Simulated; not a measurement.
# Ga2Rb2Se4, r2SCAN with spin-orbit coupling: a self-consistent calculation at fixed positions

Program: an electronic-structure code (development build), plane waves with its own PAW datasets. The cell is a known structure type with other elements put in, at an estimated volume. It was generated, and needn't be a real material.

## Input

Lengths are in Å, energies in eV and positions fractional. Keys for the starting density, mixing and convergence are left out.

```yaml
crystal:
  lattice:
    - [3.806381, 6.260441, 0.0]
    - [3.806381, -6.260441, 0.0]
    - [2.36466, 0.0, -5.570783]
  atoms:
    - { symbol: Ga, position: [0.9967, 0.0033, 0.75] }
    - { symbol: Ga, position: [0.0033, 0.9967, 0.25] }
    - { symbol: Rb, position: [0.3547, 0.6453, 0.75] }
    - { symbol: Rb, position: [0.6453, 0.3547, 0.25] }
    - { symbol: Se, position: [0.28, 0.08, 0.908] }
    - { symbol: Se, position: [0.92, 0.72, 0.592] }
    - { symbol: Se, position: [0.72, 0.92, 0.092] }
    - { symbol: Se, position: [0.08, 0.28, 0.408] }
kpoints:
  mp_grid: { grid: [3, 3, 3], shift: [0.0, 0.0, 0.5] }
magnetization:
  noncollinear: true
  spin_orbit: true
scf:
  occupations: { method: fermi_dirac }
hamiltonian:
  pseudopotentials: { kind: paw_fr }
  xc: r2scan
basis:
  ecutwfc: 500
```

## Result

- Free energy: -36031.4604 eV per cell, -4503.9325 eV per atom (its zero depends on the PAW datasets)
- Energy extrapolated to zero smearing: -36031.4604 eV per cell
- Valence electrons: 108
- k-points at the start of the run: 10
- Spin: spinor wavefunctions, with every site's spin moment under 0.01 μB

Electrons near each atom are the smooth valence density's integral over a sphere (radii in Å: Ga 1.40, Rb 1.40, Se 1.40). The spheres may overlap, only waves up to 11 Å⁻¹ are summed, and the values aren't ionic charges.

| Atom | Electrons |
|---|---|
| Ga 1 | 12.42 |
| Ga 2 | 12.42 |
| Rb 3 | 7.47 |
| Rb 4 | 7.47 |
| Se 5 | 15.19 |
| Se 6 | 15.19 |
| Se 7 | 15.19 |
| Se 8 | 15.19 |

Long-wave Fourier components of the smooth valence density, as its integral over the cell times exp(-iG·r), in electrons:

| h k l | d, Å | Re | Im |
|---|---|---|---|
| 1 -1 0 | 6.260 | 37.7 | 0.00 |
| 0 1 0 | 6.115 | 34.5 | 0.00 |
| 1 0 0 | 6.115 | 34.5 | 0.00 |
| 0 1 1 | 5.067 | 7.48 | 0.00 |
| 1 0 1 | 5.067 | -7.48 | 0.00 |
| 1 -1 1 | 4.162 | 15.2 | 0.00 |
| 1 -1 -1 | 4.162 | -15.2 | 0.00 |
| 1 -2 0 | 3.586 | 22.4 | 0.00 |
| 2 -1 0 | 3.586 | 22.4 | 0.00 |
| 0 1 -1 | 3.558 | 35.8 | 0.00 |
| 1 0 -1 | 3.558 | -35.8 | 0.00 |
| 1 1 0 | 3.504 | -0.95 | 0.00 |
| 1 -2 -1 | 3.334 | 20.8 | 0.00 |
| 2 -1 1 | 3.334 | -20.8 | 0.00 |

This state isn't known to be the ground state.
